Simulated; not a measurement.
# O2Ir4Mn4Bi4, r2SCAN: a self-consistent calculation at fixed positions

Program: an electronic-structure code (development build), plane waves with its own PAW datasets. The cell is a known structure type with other elements put in, at an estimated volume. It was generated, and needn't be a real material.

## Input

Lengths are in Å, energies in eV and positions fractional. Keys for the starting density, mixing and convergence are left out.

```yaml
crystal:
  lattice:
    - [2.165201, 3.750238, 0.0]
    - [-2.165201, 3.750238, 0.0]
    - [0.0, 0.0, 18.119526]
  atoms:
    - { symbol: O, position: [0.3333, 0.3334, 0.75] }
    - { symbol: O, position: [0.6666, 0.6667, 0.25] }
    - { symbol: Ir, position: [0.0, 0.0, 0.0] }
    - { symbol: Ir, position: [0.0, 0.0, 0.5] }
    - { symbol: Mn, position: [0.3333, 0.3334, 0.6499] }
    - { symbol: Mn, position: [0.6666, 0.6667, 0.1499] }
    - { symbol: Mn, position: [0.3333, 0.3334, 0.8501] }
    - { symbol: Mn, position: [0.6667, 0.6667, 0.3501] }
    - { symbol: Bi, position: [0.3333, 0.3334, 0.3883] }
    - { symbol: Bi, position: [0.6666, 0.6667, 0.8883] }
    - { symbol: Bi, position: [0.3333, 0.3334, 0.1117] }
    - { symbol: Bi, position: [0.6667, 0.6667, 0.6117] }
    - { symbol: Ir, position: [0.0, 0.0, 0.25] }
    - { symbol: Ir, position: [0.0, 0.0, 0.75] }
kpoints:
  mp_grid: { grid: [5, 5, 1], shift: [0.0, 0.0, 0.5] }
magnetization:
  spin_polarized: false
scf:
  occupations: { method: gaussian, width: 0.0119 }
  lower_state_search: "off"
hamiltonian:
  pseudopotentials: { kind: paw }
  xc: r2scan
basis:
  ecutwfc: 500
```

## Result

- Free energy: -114169.6126 eV per cell, -8154.9723 eV per atom (its zero depends on the PAW datasets)
- Energy extrapolated to zero smearing: -114169.6126 eV per cell
- Valence electrons: 200
- k-points at the start of the run: 13
- Spin: not polarised

Electrons near each atom are the smooth valence density's integral over a sphere (radii in Å: O 0.95, Ir 1.40, Mn 1.40, Bi 1.40). The spheres may overlap, only waves up to 11 Å⁻¹ are summed, and the values aren't ionic charges.

| Atom | Electrons |
|---|---|
| O 1 | 5.63 |
| O 2 | 5.63 |
| Ir 3 | 15.48 |
| Ir 4 | 15.48 |
| Mn 5 | 14.84 |
| Mn 6 | 14.84 |
| Mn 7 | 14.84 |
| Mn 8 | 14.84 |
| Bi 9 | 12.90 |
| Bi 10 | 12.90 |
| Bi 11 | 12.90 |
| Bi 12 | 12.90 |
| Ir 13 | 15.50 |
| Ir 14 | 15.50 |

Long-wave Fourier components of the smooth valence density, as its integral over the cell times exp(-iG·r), in electrons:

| h k l | d, Å | Re | Im |
|---|---|---|---|
| 0 0 2 | 9.060 | -19.9 | 0.00 |
| 0 0 4 | 4.530 | -18.6 | 0.00 |
| 1 0 0 | 3.750 | 0.41 | -0.01 |
| 0 1 0 | 3.750 | 0.40 | 0.01 |
| 1 1 0 | 3.750 | 0.41 | 0.01 |
| 0 1 1 | 3.672 | 19.4 | -0.01 |
| 0 1 -1 | 3.672 | -19.4 | 0.01 |
| 1 0 1 | 3.672 | 19.4 | 0.00 |
| 1 0 -1 | 3.672 | -19.4 | -0.01 |
| 1 1 1 | 3.672 | -19.4 | 0.00 |
| 1 1 -1 | 3.672 | 19.4 | -0.01 |
| 1 0 2 | 3.465 | 8.59 | 0.00 |
| 1 0 -2 | 3.465 | 8.59 | 0.00 |
| 0 1 2 | 3.465 | 8.59 | 0.00 |

This state isn't known to be the ground state.
